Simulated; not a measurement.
# Se2H4, r2SCAN: a self-consistent calculation at fixed positions

Program: an electronic-structure code (development build), plane waves with its own PAW datasets. The cell is strained, with displaced atoms. It was generated, and needn't be a real material.

## Input

Lengths are in Å, energies in eV and positions fractional. Keys for the starting density, mixing and convergence are left out.

```yaml
crystal:
  lattice:
    - [-2.934312, 5.811025, 2.880974]
    - [2.935211, -0.021986, 2.925846]
    - [2.922542, 2.904287, -0.009318]
  atoms:
    - { symbol: Se, position: [0.996533, 0.01306, 0.00618] }
    - { symbol: Se, position: [0.477522, 0.508827, 0.98021] }
    - { symbol: H, position: [0.117235, 0.393866, 0.255826] }
    - { symbol: H, position: [0.6034, 0.869988, 0.246812] }
    - { symbol: H, position: [0.377743, 0.10999, 0.765239] }
    - { symbol: H, position: [0.890137, 0.593598, 0.754823] }
kpoints:
  mp_grid: { grid: [3, 5, 5], shift: [0.5, 0.0, 0.0] }
magnetization:
  spin_polarized: false
scf:
  occupations: { method: fermi_dirac }
  lower_state_search: "off"
hamiltonian:
  pseudopotentials: { kind: paw }
  xc: r2scan
basis:
  ecutwfc: 500
```

## Result

- Free energy: -11012.0298 eV per cell, -1835.3383 eV per atom (its zero depends on the PAW datasets)
- Energy extrapolated to zero smearing: -11011.9930 eV per cell
- Valence electrons: 36
- k-points at the start of the run: 38
- Spin: not polarised

Electrons near each atom are the smooth valence density's integral over a sphere (radii in Å: Se 1.40, H 0.66). The spheres may overlap, only waves up to 11 Å⁻¹ are summed, and the values aren't ionic charges.

| Atom | Electrons |
|---|---|
| Se 1 | 14.55 |
| Se 2 | 14.55 |
| H 3 | 0.40 |
| H 4 | 0.40 |
| H 5 | 0.41 |
| H 6 | 0.41 |

Long-wave Fourier components of the smooth valence density, as the integral over the cell of the density times exp(-iG·r), in electrons:

| h k l | d, Å | Re | Im |
|---|---|---|---|
| 1 0 0 | 6.717 | 0.14 | -1.84 |
| 0 1 0 | 3.537 | -0.11 | -0.30 |
| 0 1 1 | 3.526 | 0.12 | -2.24 |
| 1 0 1 | 3.518 | 0.36 | -3.25 |
| 1 -1 0 | 3.393 | 22.5 | 3.51 |
| 0 0 1 | 3.373 | 23.0 | 0.99 |
| 1 1 1 | 3.359 | 22.7 | 1.25 |
| 2 0 0 | 3.358 | 22.9 | 3.74 |
| 1 -1 -1 | 2.929 | 19.0 | 2.31 |
| 1 1 0 | 2.919 | 19.0 | 0.09 |
| 2 0 1 | 2.910 | 18.2 | 4.31 |
| 2 -1 0 | 2.691 | 0.40 | -2.15 |
| 1 0 -1 | 2.680 | -0.07 | 0.35 |
| 2 1 1 | 2.662 | 0.73 | -4.30 |

This state isn't known to be the ground state.
